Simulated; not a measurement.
# Na, PBE: a self-consistent calculation at fixed positions

Program: an electronic-structure code (development build), plane waves with its own PAW datasets. The system is an isolated atom, molecule or cluster in a periodic box.

## Input

Lengths are in Å, energies in eV and positions fractional. Keys for the starting density, mixing and convergence are left out.

```yaml
crystal:
  lattice:
    - [11.042928, 0.0, 0.0]
    - [0.0, 8.327369, 0.0]
    - [0.0, 0.0, 10.730735]
  atoms:
    - { symbol: Na, position: [0.585288, 0.621267, 0.349025] }
kpoints:
  mp_grid: { grid: [1, 1, 1], shift: [0.0, 0.0, 0.0] }
magnetization:
  spin_polarized: false
scf:
  occupations: { method: fermi_dirac }
  lower_state_search: "off"
hamiltonian:
  pseudopotentials: { kind: paw }
  xc: pbe
basis:
  ecutwfc: 420
```

## Result

- Free energy: -1485.3127 eV per cell, -1485.3127 eV per atom (its zero depends on the PAW datasets)
- Energy extrapolated to zero smearing: -1485.2433 eV per cell
- Valence electrons: 9
- k-points at the start of the run: 1
- Spin: not polarised

Electrons near each atom are the smooth valence density's integral over a sphere (radii in Å: Na 1.40). The spheres may overlap, only waves up to 11 Å⁻¹ are summed, and the values aren't ionic charges.

| Atom | Electrons |
|---|---|
| Na 1 | 8.15 |

Long-wave Fourier components of the smooth valence density, as its integral over the cell times exp(-iG·r), in electrons:

| h k l | d, Å | Re | Im |
|---|---|---|---|
| 1 0 0 | 11.043 | -7.42 | 4.40 |
| 0 0 1 | 10.731 | -5.01 | -6.99 |
| 0 1 0 | 8.327 | -6.04 | 5.76 |
| 1 0 1 | 7.696 | 7.61 | 3.33 |
| 1 0 -1 | 7.696 | 0.72 | -8.28 |
| 1 1 0 | 6.649 | 2.19 | -7.81 |
| 1 -1 0 | 6.649 | 7.90 | 1.82 |
| 0 1 1 | 6.579 | 7.95 | 1.50 |
| 0 1 -1 | 6.579 | -1.13 | -8.01 |
| 1 1 1 | 5.652 | -7.41 | 2.70 |
| 1 1 -1 | 5.652 | 4.93 | 6.16 |
| 1 -1 1 | 5.652 | -3.05 | -7.28 |
| 1 -1 -1 | 5.652 | -5.92 | 5.22 |
| 2 0 0 | 5.521 | 3.77 | -6.91 |

This state isn't known to be the ground state.
